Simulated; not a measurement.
# Co4Nd4Si4, r2SCAN: a self-consistent calculation at fixed positions

Program: an electronic-structure code (development build), plane waves with its own PAW datasets. The cell is a known structure type with other elements put in, at an estimated volume. It was generated, and needn't be a real material.

## Input

Lengths are in Å, energies in eV and positions fractional. Keys for the starting density, mixing and convergence are left out.

```yaml
crystal:
  lattice:
    - [4.07711622, 0.0, 0.0]
    - [0.0, 4.07711622, 0.0]
    - [0.0, 0.0, 13.38290042]
  atoms:
    - { symbol: Co, position: [0.75, 0.25, 0.0], spin: 3.0 }
    - { symbol: Co, position: [0.75, 0.25, 0.5], spin: -3.0 }
    - { symbol: Co, position: [0.25, 0.75, 0.0], spin: 3.0 }
    - { symbol: Co, position: [0.25, 0.75, 0.5], spin: -3.0 }
    - { symbol: Nd, position: [0.25, 0.25, 0.338], spin: 3.0 }
    - { symbol: Nd, position: [0.25, 0.25, 0.838], spin: -3.0 }
    - { symbol: Nd, position: [0.75, 0.75, 0.162], spin: 3.0 }
    - { symbol: Nd, position: [0.75, 0.75, 0.662], spin: -3.0 }
    - { symbol: Si, position: [0.25, 0.25, 0.0865], spin: 0.0 }
    - { symbol: Si, position: [0.25, 0.25, 0.5865], spin: 0.0 }
    - { symbol: Si, position: [0.75, 0.75, 0.4135], spin: 0.0 }
    - { symbol: Si, position: [0.75, 0.75, 0.9135], spin: 0.0 }
kpoints:
  mp_grid: { grid: [5, 5, 2], shift: [0.5, 0.5, 0.5] }
magnetization:
  spin_polarized: true
scf:
  occupations: { method: fermi_dirac }
hamiltonian:
  pseudopotentials: { kind: paw }
  xc: r2scan
basis:
  ecutwfc: 500
```

## Result

- Free energy: -52471.1504 eV per cell, -4372.5959 eV per atom (its zero depends on the PAW datasets)
- Energy extrapolated to zero smearing: -52470.9770 eV per cell
- Valence electrons: 140
- k-points at the start of the run: 25 (the crystal's symmetry wasn't imposed)
- Spin: collinear
- Total spin moment of the cell: about 0.0 μB

Electrons near each atom are the smooth valence density's integral over a sphere (radii in Å: Co 1.39, Nd 1.40, Si 1.40). The spheres may overlap, only waves up to 11 Å⁻¹ are summed, and the values aren't ionic charges. The spin moments are the program's own, from other spheres that don't overlap.

| Atom | Electrons | Spin moment, μB |
|---|---|---|
| Co 1 | 17.03 | 0.80 |
| Co 2 | 17.03 | -0.80 |
| Co 3 | 17.03 | 0.78 |
| Co 4 | 17.03 | -0.78 |
| Nd 5 | 11.58 | 3.22 |
| Nd 6 | 11.58 | -3.22 |
| Nd 7 | 11.58 | 3.13 |
| Nd 8 | 11.58 | -3.13 |
| Si 9 | 3.65 | -0.04 |
| Si 10 | 3.65 | 0.04 |
| Si 11 | 3.65 | -0.01 |
| Si 12 | 3.65 | 0.01 |

Long-wave Fourier components of the smooth valence density, as its integral over the cell times exp(-iG·r), in electrons:

| h k l | d, Å | Re | Im |
|---|---|---|---|
| 0 0 2 | 6.691 | 48.7 | 0.00 |
| 0 1 0 | 4.077 | 0.00 | -0.02 |
| 1 0 1 | 3.900 | 0.00 | 0.02 |
| 1 0 -1 | 3.900 | 0.00 | -0.02 |
| 0 1 2 | 3.482 | 22.1 | 0.03 |
| 0 1 -2 | 3.482 | -22.1 | 0.03 |
| 1 0 2 | 3.482 | 22.0 | -0.01 |
| 1 0 -2 | 3.482 | -22.0 | -0.01 |
| 0 0 4 | 3.346 | 31.5 | -0.03 |
| 1 1 0 | 2.883 | 20.9 | 0.00 |
| 1 -1 0 | 2.883 | -20.9 | 0.00 |
| 1 1 2 | 2.648 | 55.8 | -0.01 |
| 1 1 -2 | 2.648 | 55.8 | 0.01 |
| 1 -1 2 | 2.648 | -55.8 | 0.01 |

This state isn't known to be the ground state. An open f shell has many self-consistent states, and a run often ends in a higher one.
